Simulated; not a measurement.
# CrCl2, a composed functional: a self-consistent calculation at fixed positions

Program: an electronic-structure code (development build), plane waves with its own PAW datasets. The cell is a known structure type with other elements put in, at an estimated volume. It was generated, and needn't be a real material.

## Input

Lengths are in Å, energies in eV and positions fractional. Keys for the starting density, mixing and convergence are left out.

```yaml
crystal:
  lattice:
    - [0.0, 3.062617, 3.062617]
    - [3.062617, 0.0, 3.062617]
    - [3.062617, 3.062617, 0.0]
  atoms:
    - { symbol: Cr, position: [0.0, 0.0, 0.0] }
    - { symbol: Cl, position: [0.25, 0.25, 0.25] }
    - { symbol: Cl, position: [0.75, 0.75, 0.75] }
kpoints:
  mp_grid: { grid: [5, 5, 5], shift: [0.0, 0.0, 0.0] }
magnetization:
  spin_polarized: false
scf:
  occupations: { method: fermi_dirac }
  lower_state_search: "off"
hamiltonian:
  pseudopotentials: { kind: paw }
  xc: { exchange: r2scan, correlation: pbesol }
basis:
  ecutwfc: 500
```

## Result

- Free energy: -5560.6035 eV per cell, -1853.5345 eV per atom (its zero depends on the PAW datasets)
- Energy extrapolated to zero smearing: -5560.6027 eV per cell
- Valence electrons: 28
- k-points at the start of the run: 10
- Spin: not polarised

Electrons near each atom are the smooth valence density's integral over a sphere (radii in Å: Cr 1.40, Cl 1.28). The spheres may overlap, only waves up to 11 Å⁻¹ are summed, and the values aren't ionic charges.

| Atom | Electrons |
|---|---|
| Cr 1 | 12.78 |
| Cl 2 | 6.30 |
| Cl 3 | 6.30 |

Long-wave Fourier components of the smooth valence density, as the integral over the cell of the density times exp(-iG·r), in electrons:

| h k l | d, Å | Re | Im |
|---|---|---|---|
| 0 0 1 | 3.536 | 10.2 | 0.00 |
| 0 1 0 | 3.536 | 10.2 | 0.00 |
| 1 0 0 | 3.536 | 10.2 | 0.00 |
| 1 1 1 | 3.536 | 10.2 | 0.00 |
| 0 1 1 | 3.063 | 2.22 | 0.00 |
| 1 0 1 | 3.063 | 2.22 | 0.00 |
| 1 1 0 | 3.063 | 2.22 | 0.00 |
| 1 2 1 | 2.166 | 10.8 | 0.00 |
| 2 1 1 | 2.166 | 10.8 | 0.00 |
| 0 1 -1 | 2.166 | 10.8 | 0.00 |
| 1 0 -1 | 2.166 | 10.8 | 0.00 |
| 1 1 2 | 2.166 | 10.8 | 0.00 |
| 1 -1 0 | 2.166 | 10.8 | 0.00 |
| 0 1 2 | 1.847 | 6.10 | 0.00 |

This state isn't known to be the ground state. Spin polarisation was switched off, and a magnetic state may lie much lower.
